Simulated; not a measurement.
# Ba2Zn2P2F2, Hartree-Fock: a self-consistent calculation at fixed positions

Program: an electronic-structure code (development build), plane waves with its own PAW datasets. The cell is strained, with displaced atoms. It was generated, and needn't be a real material.

## Input

Lengths are in Å, energies in eV and positions fractional. Keys for the starting density, mixing and convergence are left out.

```yaml
crystal:
  lattice:
    - [3.935852, -0.158855, -0.034939]
    - [-0.158855, 4.120449, -0.005893]
    - [-0.079501, -0.013408, 9.567596]
  atoms:
    - { symbol: Ba, position: [0.232567, 0.243093, 0.319218] }
    - { symbol: Ba, position: [0.754302, 0.743474, 0.671714] }
    - { symbol: Zn, position: [0.2541, 0.757151, 0.001645] }
    - { symbol: Zn, position: [0.760039, 0.261192, 0.999747] }
    - { symbol: P, position: [0.768558, 0.751254, 0.148683] }
    - { symbol: P, position: [0.25469, 0.246405, 0.845889] }
    - { symbol: F, position: [0.239854, 0.755504, 0.501331] }
    - { symbol: F, position: [0.736965, 0.249102, 0.492943] }
kpoints:
  mp_grid: { grid: [3, 3, 1], shift: [0, 0, 0] }
magnetization:
  spin_polarized: false
scf:
  occupations: { method: gaussian, width: 0.0116 }
hamiltonian:
  pseudopotentials: { kind: paw }
  xc: hf
basis:
  ecutwfc: 420
```

## Result

The hybrid ran on the mesh above. Its free energy and density were then corrected to a 5×5×2 mesh, by adding the change that a PBE run showed between the two meshes.

- Free energy: -21419.5410 eV per cell, -2677.4426 eV per atom (its zero depends on the PAW datasets)
- Valence electrons: 68
- k-points at the start of the run: 5
- Spin: not polarised

Electrons near each atom are the smooth valence density's integral over a sphere (radii in Å: Ba 1.40, Zn 1.40, P 1.39, F 0.96). The spheres may overlap, only waves up to 11 Å⁻¹ are summed, and the values aren't ionic charges.

| Atom | Electrons |
|---|---|
| Ba 1 | 7.35 |
| Ba 2 | 7.35 |
| Zn 3 | 11.37 |
| Zn 4 | 11.36 |
| P 5 | 4.79 |
| P 6 | 4.75 |
| F 7 | 6.86 |
| F 8 | 6.85 |

Long-wave Fourier components of the smooth valence density, as its integral over the cell times exp(-iG·r), in electrons:

| h k l | d, Å | Re | Im |
|---|---|---|---|
| 0 0 1 | 9.566 | 6.63 | -0.47 |
| 0 0 2 | 4.783 | 23.7 | -0.19 |
| 0 1 0 | 4.111 | 0.11 | 0.02 |
| 1 0 0 | 3.926 | 1.20 | -0.01 |
| 0 1 -1 | 3.782 | 3.79 | 0.17 |
| 0 1 1 | 3.772 | -4.64 | -0.49 |
| 1 0 -1 | 3.655 | 4.00 | 0.46 |
| 1 0 1 | 3.610 | -3.28 | -0.82 |
| 0 0 3 | 3.189 | 9.22 | -0.42 |
| 0 1 -2 | 3.124 | -10.6 | 0.23 |
| 0 1 2 | 3.112 | 10.5 | 0.73 |
| 1 0 -2 | 3.061 | -8.68 | 0.49 |
| 1 0 2 | 3.009 | 8.10 | 0.28 |
| 1 -1 0 | 2.958 | -17.7 | -1.52 |

This state isn't known to be the ground state.
